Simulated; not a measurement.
# Pd4Tb3, r2SCAN: a self-consistent calculation at fixed positions

Program: an electronic-structure code (development build), plane waves with its own PAW datasets. The cell is a crystal's, with a point defect. It was generated, and needn't be a real material.

## Input

Lengths are in Å, energies in eV and positions fractional. Keys for the starting density, mixing and convergence are left out.

```yaml
crystal:
  lattice:
    - [6.783126, 3.390154, 0.001191]
    - [0.005476, 6.769356, -0.009037]
    - [0.002855, -0.004519, 3.388582]
  atoms:
    - { symbol: Pd, position: [0.002288, 0.008568, 0.980247] }
    - { symbol: Pd, position: [0.005652, 0.493918, 0.953328] }
    - { symbol: Pd, position: [0.517446, 0.244989, 0.023051] }
    - { symbol: Pd, position: [0.514345, 0.744655, 0.02005] }
    - { symbol: Tb, position: [0.241577, 0.143354, 0.476694] }
    - { symbol: Tb, position: [0.758257, 0.380372, 0.522581] }
    - { symbol: Tb, position: [0.739936, 0.880706, 0.522965] }
kpoints:
  mp_grid: { grid: [3, 3, 5], shift: [0.5, 0.0, 0.5] }
magnetization:
  spin_polarized: false
scf:
  occupations: { method: fermi_dirac }
  lower_state_search: standard
hamiltonian:
  pseudopotentials: { kind: paw }
  xc: r2scan
basis:
  ecutwfc: 500
```

## Result

- Free energy: -57800.3956 eV per cell, -8257.1994 eV per atom (its zero depends on the PAW datasets)
- Energy extrapolated to zero smearing: -57800.2423 eV per cell
- Valence electrons: 129
- k-points at the start of the run: 23
- Spin: not polarised

Electrons near each atom are the smooth valence density's integral over a sphere (radii in Å: Pd 1.40, Tb 1.40). The spheres may overlap, only waves up to 11 Å⁻¹ are summed, and the values aren't ionic charges.

| Atom | Electrons |
|---|---|
| Pd 1 | 17.31 |
| Pd 2 | 17.38 |
| Pd 3 | 17.34 |
| Pd 4 | 17.34 |
| Tb 5 | 16.92 |
| Tb 6 | 16.98 |
| Tb 7 | 16.95 |

Long-wave Fourier components of the smooth valence density, as its integral over the cell times exp(-iG·r), in electrons:

| h k l | d, Å | Re | Im |
|---|---|---|---|
| 1 0 0 | 6.780 | 0.85 | 19.3 |
| 1 1 0 | 6.061 | -13.3 | -13.3 |
| 0 1 0 | 6.053 | 10.1 | -14.3 |
| 2 1 0 | 3.762 | -7.71 | 6.58 |
| 1 -1 0 | 3.756 | 9.41 | -4.94 |
| 2 0 0 | 3.390 | 12.8 | -8.00 |
| 0 0 1 | 3.389 | 12.8 | 3.59 |
| 1 2 0 | 3.385 | 13.3 | 1.95 |
| 1 0 1 | 3.033 | -5.31 | -1.69 |
| 2 2 0 | 3.030 | 0.21 | -9.70 |
| 1 0 -1 | 3.029 | 3.80 | -17.6 |
| 0 2 0 | 3.026 | -1.12 | 9.80 |
| 0 1 -1 | 2.961 | -5.28 | 10.8 |
| 1 1 -1 | 2.960 | 10.6 | 8.31 |

This state isn't known to be the ground state.
